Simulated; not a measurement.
# Cu4Ag4Se4, PBE: a self-consistent calculation at fixed positions

Program: an electronic-structure code (development build), plane waves with its own PAW datasets. The cell is strained, with displaced atoms. It was generated, and needn't be a real material.

## Input

Lengths are in Å, energies in eV and positions fractional. Keys for the starting density, mixing and convergence are left out.

```yaml
crystal:
  lattice:
    - [4.069824, 4.114511, -0.057444]
    - [-4.140461, 4.185756, -0.019739]
    - [-0.028979, -0.059831, 6.532432]
  atoms:
    - { symbol: Cu, position: [0.494136, 0.271666, 0.109728] }
    - { symbol: Cu, position: [0.993046, 0.740716, 0.104978] }
    - { symbol: Cu, position: [0.001249, 0.265778, 0.924566] }
    - { symbol: Cu, position: [0.490453, 0.752138, 0.888067] }
    - { symbol: Ag, position: [0.256995, 0.004481, 0.420085] }
    - { symbol: Ag, position: [0.754509, 0.513843, 0.443914] }
    - { symbol: Ag, position: [0.751492, 0.979653, 0.544965] }
    - { symbol: Ag, position: [0.247943, 0.508636, 0.553315] }
    - { symbol: Se, position: [0.228742, 0.008341, 0.860628] }
    - { symbol: Se, position: [0.742302, 0.515432, 0.870425] }
    - { symbol: Se, position: [0.738661, 0.01048, 0.132462] }
    - { symbol: Se, position: [0.237809, 0.491799, 0.131045] }
kpoints:
  mp_grid: { grid: [3, 3, 3], shift: [0.5, 0.0, 0.0] }
magnetization:
  spin_polarized: false
scf:
  occupations: { method: fermi_dirac }
  lower_state_search: "off"
hamiltonian:
  pseudopotentials: { kind: paw }
  xc: pbe
basis:
  ecutwfc: 420
```

## Result

- Free energy: -78732.5756 eV per cell, -6561.0480 eV per atom (its zero depends on the PAW datasets)
- Energy extrapolated to zero smearing: -78732.5169 eV per cell
- Valence electrons: 216
- k-points at the start of the run: 14
- Spin: not polarised

Electrons near each atom are the smooth valence density's integral over a sphere (radii in Å: Cu 1.40, Ag 1.40, Se 1.40). The spheres may overlap, only waves up to 11 Å⁻¹ are summed, and the values aren't ionic charges.

| Atom | Electrons |
|---|---|
| Cu 1 | 19.44 |
| Cu 2 | 19.23 |
| Cu 3 | 19.37 |
| Cu 4 | 19.25 |
| Ag 5 | 17.84 |
| Ag 6 | 17.89 |
| Ag 7 | 17.90 |
| Ag 8 | 17.87 |
| Se 9 | 15.52 |
| Se 10 | 15.66 |
| Se 11 | 15.49 |
| Se 12 | 15.90 |

Long-wave Fourier components of the smooth valence density, as the integral over the cell of the density times exp(-iG·r), in electrons:

| h k l | d, Å | Re | Im |
|---|---|---|---|
| 0 0 1 | 6.531 | 32.0 | -6.03 |
| 0 1 0 | 5.887 | -4.91 | 3.25 |
| 1 0 0 | 5.786 | 1.42 | -0.96 |
| 0 1 -1 | 4.387 | 1.92 | -4.80 |
| 1 0 -1 | 4.373 | 3.03 | 0.24 |
| 0 1 1 | 4.359 | -9.28 | -6.81 |
| 1 0 1 | 4.290 | 2.99 | -3.01 |
| 1 1 0 | 4.149 | -6.33 | -0.10 |
| 1 -1 0 | 4.105 | 3.74 | 0.18 |
| 1 1 -1 | 3.532 | -50.2 | -4.39 |
| 1 -1 -1 | 3.490 | 20.5 | -0.66 |
| 1 1 1 | 3.473 | 53.0 | -0.47 |
| 1 -1 1 | 3.461 | -21.4 | 2.32 |
| 0 0 2 | 3.266 | 52.3 | 2.12 |

This state isn't known to be the ground state.
